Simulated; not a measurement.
# Mo4Y2, PBE: a self-consistent calculation at fixed positions

Program: an electronic-structure code (development build), plane waves with its own PAW datasets. The cell is a known structure type with other elements put in, then strained and with its atoms displaced. It was generated, and needn't be a real material.

## Input

Lengths are in Å, energies in eV and positions fractional. Keys for the starting density, mixing and convergence are left out.

```yaml
crystal:
  lattice:
    - [0.045294, 4.075407, 4.045219]
    - [4.035596, 0.021645, 4.068868]
    - [4.033206, 4.096665, 0.024035]
  atoms:
    - { symbol: Mo, position: [0.621535, 0.606479, 0.637128] }
    - { symbol: Mo, position: [0.136605, 0.61263, 0.641431] }
    - { symbol: Mo, position: [0.635758, 0.612062, 0.141358] }
    - { symbol: Mo, position: [0.614993, 0.1434, 0.635334] }
    - { symbol: "Y", position: [0.998591, 0.004701, 0.975139] }
    - { symbol: "Y", position: [0.2494, 0.275195, 0.251553] }
kpoints:
  mp_grid: { grid: [4, 4, 4], shift: [0.0, 0.0, 0.0] }
magnetization:
  spin_polarized: false
scf:
  occupations: { method: fermi_dirac }
  lower_state_search: "off"
hamiltonian:
  pseudopotentials: { kind: paw }
  xc: pbe
basis:
  ecutwfc: 420
```

## Result

- Free energy: -27520.1108 eV per cell, -4586.6851 eV per atom (its zero depends on the PAW datasets)
- Energy extrapolated to zero smearing: -27520.0030 eV per cell
- Valence electrons: 78
- k-points at the start of the run: 36
- Spin: not polarised

Electrons near each atom are the smooth valence density's integral over a sphere (radii in Å: Mo 1.40, Y 1.40). The spheres may overlap, only waves up to 11 Å⁻¹ are summed, and the values aren't ionic charges.

| Atom | Electrons |
|---|---|
| Mo 1 | 12.55 |
| Mo 2 | 12.56 |
| Mo 3 | 12.52 |
| Mo 4 | 12.56 |
| Y 5 | 8.88 |
| Y 6 | 8.88 |

Long-wave Fourier components of the smooth valence density, as its integral over the cell times exp(-iG·r), in electrons:

| h k l | d, Å | Re | Im |
|---|---|---|---|
| 1 1 1 | 4.705 | -8.99 | -3.60 |
| 0 1 0 | 4.671 | -11.7 | 4.28 |
| 0 0 1 | 4.667 | -6.50 | 9.73 |
| 1 0 0 | 4.634 | -8.08 | 6.81 |
| 1 0 1 | 4.075 | 2.81 | 0.91 |
| 1 1 0 | 4.045 | 2.08 | 1.02 |
| 0 1 1 | 4.011 | 2.19 | 1.89 |
| 1 1 2 | 2.874 | 9.51 | -0.76 |
| 2 1 1 | 2.871 | 9.84 | -1.00 |
| 0 1 -1 | 2.871 | 9.66 | 0.15 |
| 1 2 1 | 2.865 | 9.93 | -0.85 |
| 1 -1 0 | 2.844 | 9.83 | -1.00 |
| 1 0 -1 | 2.832 | 9.63 | 0.51 |
| 2 1 2 | 2.462 | 9.70 | -12.7 |

This state isn't known to be the ground state.
